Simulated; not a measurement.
# RbZn4P3, a composed functional: a self-consistent calculation at fixed positions

Program: an electronic-structure code (development build), plane waves with its own PAW datasets. The cell is strained, with displaced atoms. It was generated, and needn't be a real material.

## Input

Lengths are in Å, energies in eV and positions fractional. Keys for the starting density, mixing and convergence are left out.

```yaml
crystal:
  lattice:
    - [4.057805, -0.058187, 0.054434]
    - [-0.058187, 4.010603, 0.025188]
    - [0.135023, 0.062479, 9.778099]
  atoms:
    - { symbol: Rb, position: [0.94941, 0.064713, 0.505096] }
    - { symbol: Zn, position: [0.011719, 0.501185, 0.175407] }
    - { symbol: Zn, position: [0.504246, 0.971034, 0.182169] }
    - { symbol: Zn, position: [0.061617, 0.450755, 0.805869] }
    - { symbol: Zn, position: [0.509637, 0.014222, 0.831724] }
    - { symbol: P, position: [0.524252, 0.51813, 0.26631] }
    - { symbol: P, position: [0.513088, 0.529871, 0.700245] }
    - { symbol: P, position: [0.023543, 0.966773, 0.990009] }
kpoints:
  mp_grid: { grid: [5, 5, 2], shift: [0.5, 0.0, 0.5] }
magnetization:
  spin_polarized: false
scf:
  occupations: { method: fermi_dirac }
  lower_state_search: "off"
hamiltonian:
  pseudopotentials: { kind: paw }
  xc: { exchange: b88, correlation: lda }
basis:
  ecutwfc: 420
```

## Result

- Free energy: -19090.9513 eV per cell, -2386.3689 eV per atom (its zero depends on the PAW datasets)
- Energy extrapolated to zero smearing: -19090.9464 eV per cell
- Valence electrons: 72
- k-points at the start of the run: 25
- Spin: not polarised

Electrons near each atom are the smooth valence density's integral over a sphere (radii in Å: Rb 1.40, Zn 1.40, P 1.39). The spheres may overlap, only waves up to 11 Å⁻¹ are summed, and the values aren't ionic charges.

| Atom | Electrons |
|---|---|
| Rb 1 | 7.50 |
| Zn 2 | 11.55 |
| Zn 3 | 11.65 |
| Zn 4 | 11.54 |
| Zn 5 | 11.44 |
| P 6 | 5.21 |
| P 7 | 4.88 |
| P 8 | 4.57 |

Long-wave Fourier components of the smooth valence density, as its integral over the cell times exp(-iG·r), in electrons:

| h k l | d, Å | Re | Im |
|---|---|---|---|
| 0 0 1 | 9.775 | 14.1 | 0.48 |
| 0 0 2 | 4.887 | -22.3 | -1.90 |
| 1 0 0 | 4.055 | 1.47 | -1.46 |
| 0 1 0 | 4.009 | 2.26 | -2.67 |
| 1 0 1 | 3.783 | 0.23 | -2.74 |
| 0 1 1 | 3.727 | 4.94 | 2.02 |
| 1 0 -1 | 3.710 | -5.03 | -3.90 |
| 0 1 -1 | 3.692 | -4.80 | 1.57 |
| 0 0 3 | 3.258 | -33.5 | 0.99 |
| 1 0 2 | 3.164 | 10.4 | 1.17 |
| 0 1 2 | 3.120 | 14.5 | 2.85 |
| 0 1 -2 | 3.080 | 7.15 | -3.86 |
| 1 0 -2 | 3.080 | 7.05 | 5.00 |
| 1 -1 0 | 2.893 | -22.8 | 9.53 |

This state isn't known to be the ground state.
